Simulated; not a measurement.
# Tl4S4, PBE with spin-orbit coupling: a self-consistent calculation at fixed positions

Program: an electronic-structure code (development build), plane waves with its own PAW datasets. The cell is a known structure type with other elements put in, at an estimated volume. It was generated, and needn't be a real material.

## Input

Lengths are in Å, energies in eV and positions fractional. Keys for the starting density, mixing and convergence are left out.

```yaml
crystal:
  lattice:
    - [-3.934498, 3.934498, 3.434101]
    - [3.934498, -3.934498, 3.434101]
    - [3.934498, 3.934498, -3.434101]
  atoms:
    - { symbol: Tl, position: [0.25, 0.25, 0.0] }
    - { symbol: Tl, position: [0.75, 0.75, 0.0] }
    - { symbol: Tl, position: [0.75, 0.25, 0.5] }
    - { symbol: Tl, position: [0.25, 0.75, 0.5] }
    - { symbol: S, position: [0.679, 0.179, 0.858] }
    - { symbol: S, position: [0.179, 0.321, 0.5] }
    - { symbol: S, position: [0.321, 0.821, 0.142] }
    - { symbol: S, position: [0.821, 0.679, 0.5] }
kpoints:
  mp_grid: { grid: [4, 4, 3], shift: [0.5, 0.5, 0.5] }
magnetization:
  noncollinear: true
  spin_orbit: true
scf:
  occupations: { method: fermi_dirac, width: 0.0263 }
hamiltonian:
  pseudopotentials: { kind: paw_fr }
  xc: pbe
basis:
  ecutwfc: 420
```

## Result

- Free energy: -49529.4073 eV per cell, -6191.1759 eV per atom (its zero depends on the PAW datasets)
- Energy extrapolated to zero smearing: -49529.4073 eV per cell
- Valence electrons: 76
- k-points at the start of the run: 16
- Spin: spinor wavefunctions, with every site's spin moment under 0.01 μB

Electrons near each atom are the smooth valence density's integral over a sphere (radii in Å: Tl 1.40, S 1.32). The spheres may overlap, only waves up to 11 Å⁻¹ are summed, and the values aren't ionic charges.

| Atom | Electrons |
|---|---|
| Tl 1 | 11.15 |
| Tl 2 | 11.15 |
| Tl 3 | 11.27 |
| Tl 4 | 11.27 |
| S 5 | 5.16 |
| S 6 | 5.16 |
| S 7 | 5.16 |
| S 8 | 5.16 |

Long-wave Fourier components of the smooth valence density, as its integral over the cell times exp(-iG·r), in electrons:

| h k l | d, Å | Re | Im |
|---|---|---|---|
| 1 -1 0 | 5.564 | -3.47 | 0.00 |
| 0 0 1 | 5.564 | -3.47 | 0.00 |
| 1 -1 -1 | 3.934 | 25.5 | 0.00 |
| 1 -1 1 | 3.934 | 25.5 | 0.00 |
| 1 1 -1 | 3.434 | -18.3 | 0.00 |
| 0 1 1 | 3.132 | 7.94 | 0.00 |
| 0 1 -2 | 3.132 | -7.94 | 0.00 |
| 1 0 -2 | 3.132 | 7.94 | 0.00 |
| 1 -2 0 | 3.132 | -7.94 | 0.00 |
| 1 -2 1 | 3.132 | 7.94 | 0.00 |
| 2 -1 0 | 3.132 | 7.94 | 0.00 |
| 2 -1 -1 | 3.132 | -7.94 | 0.00 |
| 1 0 1 | 3.132 | -7.94 | 0.00 |
| 0 2 -1 | 2.922 | -1.91 | 0.00 |

This state isn't known to be the ground state.
